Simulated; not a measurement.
# SeHgCsCl6, a composed functional: a self-consistent calculation at fixed positions

Program: an electronic-structure code (development build), plane waves with its own PAW datasets. The cell is a crystal's, with a point defect. It was generated, and needn't be a real material.

## Input

Lengths are in Å, energies in eV and positions fractional. Keys for the starting density, mixing and convergence are left out.

```yaml
crystal:
  lattice:
    - [-0.027989, 5.24023, 4.893382]
    - [5.100056, 0.113336, 4.752056]
    - [5.166515, 5.165364, 0.046877]
  atoms:
    - { symbol: Se, position: [0.997989, 0.987305, 0.000191] }
    - { symbol: Hg, position: [0.240404, 0.251029, 0.264369] }
    - { symbol: Cs, position: [0.738318, 0.747576, 0.748033] }
    - { symbol: Cl, position: [0.749218, 0.241808, 0.230512] }
    - { symbol: Cl, position: [0.217887, 0.753062, 0.238968] }
    - { symbol: Cl, position: [0.244642, 0.760507, 0.759463] }
    - { symbol: Cl, position: [0.750978, 0.245951, 0.748895] }
    - { symbol: Cl, position: [0.234369, 0.224285, 0.772493] }
    - { symbol: Cl, position: [0.750723, 0.757646, 0.238598] }
kpoints:
  mp_grid: { grid: [3, 3, 3], shift: [0.0, 0.5, 0.0] }
magnetization:
  spin_polarized: false
scf:
  occupations: { method: fermi_dirac }
  lower_state_search: "off"
hamiltonian:
  pseudopotentials: { kind: paw }
  xc: { exchange: { rpbe: 0.84, pbe: 0.16 }, correlation: pbesol }
basis:
  ecutwfc: 420
```

## Result

- Free energy: -31530.5785 eV per cell, -3503.3976 eV per atom (its zero depends on the PAW datasets)
- Energy extrapolated to zero smearing: -31530.5295 eV per cell
- Valence electrons: 87
- k-points at the start of the run: 14
- Spin: not polarised

Electrons near each atom are the smooth valence density's integral over a sphere (radii in Å: Se 1.40, Hg 1.40, Cs 1.40, Cl 1.28). The spheres may overlap, only waves up to 11 Å⁻¹ are summed, and the values aren't ionic charges.

| Atom | Electrons |
|---|---|
| Se 1 | 14.93 |
| Hg 2 | 18.29 |
| Cs 3 | 6.72 |
| Cl 4 | 6.15 |
| Cl 5 | 6.17 |
| Cl 6 | 6.16 |
| Cl 7 | 6.14 |
| Cl 8 | 6.23 |
| Cl 9 | 6.22 |

Long-wave Fourier components of the smooth valence density, as its integral over the cell times exp(-iG·r), in electrons:

| h k l | d, Å | Re | Im |
|---|---|---|---|
| 1 0 0 | 5.898 | 16.5 | -10.4 |
| 1 1 1 | 5.849 | 18.6 | 12.5 |
| 0 0 1 | 5.775 | 14.9 | -10.8 |
| 0 1 0 | 5.673 | 15.7 | -9.76 |
| 0 1 1 | 5.146 | 2.06 | 2.94 |
| 1 0 1 | 5.143 | 2.08 | -0.66 |
| 1 1 0 | 4.796 | 1.98 | -0.06 |
| 1 1 2 | 3.653 | 21.7 | -2.17 |
| 1 -1 0 | 3.623 | 21.4 | -0.74 |
| 2 1 1 | 3.576 | 21.5 | -0.18 |
| 1 0 -1 | 3.543 | 21.0 | 2.43 |
| 1 2 1 | 3.475 | 20.8 | 1.65 |
| 0 1 -1 | 3.443 | 20.9 | 1.33 |
| 2 1 2 | 3.116 | 9.10 | -8.94 |

This state isn't known to be the ground state.
